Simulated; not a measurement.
# Mo2Pr2In4, r2SCAN: a self-consistent calculation at fixed positions

Program: an electronic-structure code (development build), plane waves with its own PAW datasets. The cell is a known structure type with other elements put in, at an estimated volume. It was generated, and needn't be a real material.

## Input

Lengths are in Å, energies in eV and positions fractional. Keys for the starting density, mixing and convergence are left out.

```yaml
crystal:
  lattice:
    - [4.443031, 0.0, 0.0]
    - [2.221515, -5.08391, 0.0]
    - [0.0, 0.0, -7.881869]
  atoms:
    - { symbol: Mo, position: [0.78927, 0.42146, 0.75] }
    - { symbol: Mo, position: [0.21073, 0.57854, 0.25] }
    - { symbol: Pr, position: [0.06437, 0.87126, 0.75] }
    - { symbol: Pr, position: [0.93563, 0.12874, 0.25] }
    - { symbol: In, position: [0.35174, 0.29652, 0.94903] }
    - { symbol: In, position: [0.64826, 0.70348, 0.44903] }
    - { symbol: In, position: [0.64826, 0.70348, 0.05097] }
    - { symbol: In, position: [0.35174, 0.29652, 0.55097] }
kpoints:
  mp_grid: { grid: [5, 4, 3], shift: [0.5, 0.0, 0.5] }
magnetization:
  spin_polarized: false
scf:
  occupations: { method: gaussian, width: 0.0469 }
  lower_state_search: standard
hamiltonian:
  pseudopotentials: { kind: paw }
  xc: r2scan
basis:
  ecutwfc: 500
```

## Result

- Free energy: -46277.2837 eV per cell, -5784.6605 eV per atom (its zero depends on the PAW datasets)
- Energy extrapolated to zero smearing: -46277.2741 eV per cell
- Valence electrons: 106
- k-points at the start of the run: 22
- Spin: not polarised

Electrons near each atom are the smooth valence density's integral over a sphere (radii in Å: Mo 1.40, Pr 1.40, In 1.40). The spheres may overlap, only waves up to 11 Å⁻¹ are summed, and the values aren't ionic charges.

| Atom | Electrons |
|---|---|
| Mo 1 | 12.78 |
| Mo 2 | 12.78 |
| Pr 3 | 10.50 |
| Pr 4 | 10.50 |
| In 5 | 11.68 |
| In 6 | 11.68 |
| In 7 | 11.68 |
| In 8 | 11.68 |

Long-wave Fourier components of the smooth valence density, as its integral over the cell times exp(-iG·r), in electrons:

| h k l | d, Å | Re | Im |
|---|---|---|---|
| 0 1 0 | 5.084 | -19.1 | 0.00 |
| 0 1 1 | 4.272 | 9.56 | 0.00 |
| 0 1 -1 | 4.272 | -9.56 | 0.00 |
| 1 0 0 | 4.071 | -3.13 | 0.00 |
| 1 1 0 | 4.071 | -3.13 | 0.00 |
| 0 0 2 | 3.941 | -5.34 | 0.00 |
| 1 0 1 | 3.617 | -3.51 | 0.00 |
| 1 0 -1 | 3.617 | 3.51 | 0.00 |
| 1 1 1 | 3.617 | 3.51 | 0.00 |
| 1 1 -1 | 3.617 | -3.51 | 0.00 |
| 0 1 2 | 3.115 | -1.07 | 0.00 |
| 0 1 -2 | 3.115 | -1.07 | 0.00 |
| 1 0 2 | 2.832 | -26.7 | 0.00 |
| 1 0 -2 | 2.832 | -26.7 | 0.00 |

This state isn't known to be the ground state.
